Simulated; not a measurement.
# F6YCs2Na, a composed functional: a self-consistent calculation at fixed positions

Program: an electronic-structure code (development build), plane waves with its own PAW datasets. The cell is strained, with displaced atoms. It was generated, and needn't be a real material.

## Input

Lengths are in Å, energies in eV and positions fractional. Keys for the starting density, mixing and convergence are left out.

```yaml
crystal:
  lattice:
    - [-0.08805, 4.680623, 4.35626]
    - [4.674088, -0.164033, 4.432244]
    - [4.626209, 4.708727, -0.116154]
  atoms:
    - { symbol: F, position: [0.733906, 0.221185, 0.280248] }
    - { symbol: F, position: [0.240589, 0.749682, 0.24548] }
    - { symbol: F, position: [0.274998, 0.736714, 0.724885] }
    - { symbol: F, position: [0.775248, 0.227459, 0.760098] }
    - { symbol: F, position: [0.233346, 0.273583, 0.748926] }
    - { symbol: F, position: [0.756041, 0.744, 0.254397] }
    - { symbol: "Y", position: [0.994299, 0.999613, 0.013846] }
    - { symbol: Cs, position: [0.272809, 0.245868, 0.248663] }
    - { symbol: Cs, position: [0.769272, 0.744737, 0.735699] }
    - { symbol: Na, position: [0.484175, 0.525677, 0.492828] }
kpoints:
  mp_grid: { grid: [2, 2, 2], shift: [0, 0, 0] }
magnetization:
  spin_polarized: false
scf:
  occupations: { method: cold, width: 0.0192 }
hamiltonian:
  pseudopotentials: { kind: paw }
  xc: { preset: r2scan0, exx: 0.373 }
basis:
  ecutwfc: 500
```

## Result

The hybrid ran on the mesh above. Its free energy and density were then corrected to a 4×4×4 mesh, by adding the change that an r2SCAN run showed between the two meshes.

- Free energy: -21592.4049 eV per cell, -2159.2405 eV per atom (its zero depends on the PAW datasets)
- Valence electrons: 80
- k-points at the start of the run: 8
- Spin: not polarised

Electrons near each atom are the smooth valence density's integral over a sphere (radii in Å: F 0.96, Y 1.40, Cs 1.40, Na 1.40). The spheres may overlap, only waves up to 11 Å⁻¹ are summed, and the values aren't ionic charges.

| Atom | Electrons |
|---|---|
| F 1 | 6.75 |
| F 2 | 6.76 |
| F 3 | 6.74 |
| F 4 | 6.75 |
| F 5 | 6.76 |
| F 6 | 6.77 |
| Y 7 | 8.65 |
| Cs 8 | 6.68 |
| Cs 9 | 6.68 |
| Na 10 | 8.47 |

Long-wave Fourier components of the smooth valence density, as its integral over the cell times exp(-iG·r), in electrons:

| h k l | d, Å | Re | Im |
|---|---|---|---|
| 0 1 0 | 5.459 | 0.49 | 1.52 |
| 0 0 1 | 5.392 | -2.40 | -0.97 |
| 1 0 0 | 5.340 | 0.63 | -0.50 |
| 1 1 1 | 5.211 | 1.77 | -0.24 |
| 1 0 1 | 4.772 | 17.3 | 2.25 |
| 0 1 1 | 4.693 | 17.2 | -4.06 |
| 1 1 0 | 4.449 | 17.0 | 2.79 |
| 1 -1 0 | 3.395 | 8.32 | 5.19 |
| 0 1 -1 | 3.324 | 7.71 | 0.13 |
| 1 1 2 | 3.298 | 8.21 | -1.81 |
| 1 0 -1 | 3.244 | 8.11 | -0.91 |
| 1 2 1 | 3.213 | 7.88 | -2.28 |
| 2 1 1 | 3.188 | 7.55 | 0.46 |
| 1 -1 1 | 2.910 | -4.96 | -2.22 |

This state isn't known to be the ground state.
